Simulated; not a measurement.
# F2La2S2, PBEsol with spin-orbit coupling: a self-consistent calculation at fixed positions

Program: an electronic-structure code (development build), plane waves with its own PAW datasets. The cell is strained, with displaced atoms. It was generated, and needn't be a real material.

## Input

Lengths are in Å, energies in eV and positions fractional. Keys for the starting density, mixing and convergence are left out.

```yaml
crystal:
  lattice:
    - [4.090464, -7.0e-06, 0.0]
    - [-7.0e-06, 4.090483, 5.0e-06]
    - [0.0, 9.0e-06, 7.057133]
  atoms:
    - { symbol: F, position: [0.741096, 0.265321, 0.010079] }
    - { symbol: F, position: [0.239973, 0.725355, 0.986765] }
    - { symbol: La, position: [0.250981, 0.24025, 0.232988] }
    - { symbol: La, position: [0.752645, 0.738202, 0.783295] }
    - { symbol: S, position: [0.220541, 0.280885, 0.66352] }
    - { symbol: S, position: [0.730402, 0.735436, 0.34372] }
kpoints:
  mp_grid: { grid: [5, 5, 3], shift: [0.0, 0.0, 0.0] }
magnetization:
  noncollinear: true
  spin_orbit: true
scf:
  occupations: { method: fermi_dirac }
hamiltonian:
  pseudopotentials: { kind: paw_fr }
  xc: pbesol
basis:
  ecutwfc: 420
```

## Result

- Free energy: -15716.5963 eV per cell, -2619.4327 eV per atom (its zero depends on the PAW datasets)
- Energy extrapolated to zero smearing: -15716.5963 eV per cell
- Valence electrons: 48
- k-points at the start of the run: 38
- Spin: spinor wavefunctions, with every site's spin moment under 0.01 μB

Electrons near each atom are the smooth valence density's integral over a sphere (radii in Å: F 0.96, La 1.40, S 1.32). The spheres may overlap, only waves up to 11 Å⁻¹ are summed, and the values aren't ionic charges.

| Atom | Electrons |
|---|---|
| F 1 | 6.69 |
| F 2 | 6.70 |
| La 3 | 8.09 |
| La 4 | 8.12 |
| S 5 | 5.35 |
| S 6 | 5.34 |

Long-wave Fourier components of the smooth valence density, as its integral over the cell times exp(-iG·r), in electrons:

| h k l | d, Å | Re | Im |
|---|---|---|---|
| 0 0 1 | 7.057 | 10.4 | 0.14 |
| 0 1 0 | 4.090 | -2.79 | 0.01 |
| 1 0 0 | 4.090 | 0.36 | 0.04 |
| 0 1 1 | 3.539 | -6.15 | -0.72 |
| 0 1 -1 | 3.539 | 4.13 | 1.35 |
| 1 0 1 | 3.539 | -3.48 | 1.47 |
| 1 0 -1 | 3.539 | 3.40 | -0.69 |
| 0 0 2 | 3.529 | -0.91 | 1.35 |
| 1 -1 0 | 2.892 | 1.64 | 0.11 |
| 1 1 0 | 2.892 | -1.83 | 0.01 |
| 1 -1 -1 | 2.676 | -10.7 | -0.61 |
| 1 -1 1 | 2.676 | -11.9 | -1.10 |
| 1 1 1 | 2.676 | 10.8 | 1.13 |
| 1 1 -1 | 2.676 | 11.8 | 1.04 |

This state isn't known to be the ground state.
